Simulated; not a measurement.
# OAs2Ca4, r2SCAN: a self-consistent calculation at fixed positions

Program: an electronic-structure code (development build), plane waves with its own PAW datasets. The cell is a known structure type with other elements put in, at an estimated volume. It was generated, and needn't be a real material.

## Input

Lengths are in Å, energies in eV and positions fractional. Keys for the starting density, mixing and convergence are left out.

```yaml
crystal:
  lattice:
    - [0.0, 4.607801, 0.0]
    - [4.607801, 0.0, 0.0]
    - [2.3039, 2.3039, -7.784774]
  atoms:
    - { symbol: O, position: [0.5, 0.5, 0.0] }
    - { symbol: As, position: [0.1356, 0.1356, 0.7288] }
    - { symbol: As, position: [0.8644, 0.8644, 0.2712] }
    - { symbol: Ca, position: [0.3261, 0.3261, 0.3478] }
    - { symbol: Ca, position: [0.6739, 0.6739, 0.6522] }
    - { symbol: Ca, position: [0.5, 0.0, 0.0] }
    - { symbol: Ca, position: [0.0, 0.5, 0.0] }
kpoints:
  mp_grid: { grid: [4, 4, 3], shift: [0.5, 0.5, 0.5] }
magnetization:
  spin_polarized: false
scf:
  occupations: { method: methfessel_paxton, width: 0.051 }
  lower_state_search: "off"
hamiltonian:
  pseudopotentials: { kind: paw }
  xc: r2scan
basis:
  ecutwfc: 500
```

## Result

- Free energy: -17595.4617 eV per cell, -2513.6374 eV per atom (its zero depends on the PAW datasets)
- Energy extrapolated to zero smearing: -17595.4617 eV per cell
- Valence electrons: 76
- k-points at the start of the run: 16
- Spin: not polarised

Electrons near each atom are the smooth valence density's integral over a sphere (radii in Å: O 0.95, As 1.40, Ca 1.40). The spheres may overlap, only waves up to 11 Å⁻¹ are summed, and the values aren't ionic charges.

| Atom | Electrons |
|---|---|
| O 1 | 5.70 |
| As 2 | 14.13 |
| As 3 | 14.13 |
| Ca 4 | 8.33 |
| Ca 5 | 8.33 |
| Ca 6 | 8.58 |
| Ca 7 | 8.58 |

Long-wave Fourier components of the smooth valence density, as its integral over the cell times exp(-iG·r), in electrons:

| h k l | d, Å | Re | Im |
|---|---|---|---|
| 0 0 1 | 7.785 | 9.67 | 0.00 |
| 0 1 1 | 4.418 | 4.39 | 0.00 |
| 1 0 1 | 4.418 | 4.39 | 0.00 |
| 0 1 0 | 4.418 | 4.39 | 0.00 |
| 1 0 0 | 4.418 | 4.39 | 0.00 |
| 0 0 2 | 3.892 | -8.51 | 0.00 |
| 0 1 2 | 3.446 | -11.2 | 0.00 |
| 0 1 -1 | 3.446 | -11.2 | 0.00 |
| 1 0 2 | 3.446 | -11.2 | 0.00 |
| 1 0 -1 | 3.446 | -11.2 | 0.00 |
| 1 -1 0 | 3.258 | 26.1 | 0.00 |
| 1 1 1 | 3.258 | 26.1 | 0.00 |
| 1 -1 1 | 3.006 | -15.8 | 0.00 |
| 1 -1 -1 | 3.006 | -15.8 | 0.00 |

This state isn't known to be the ground state.
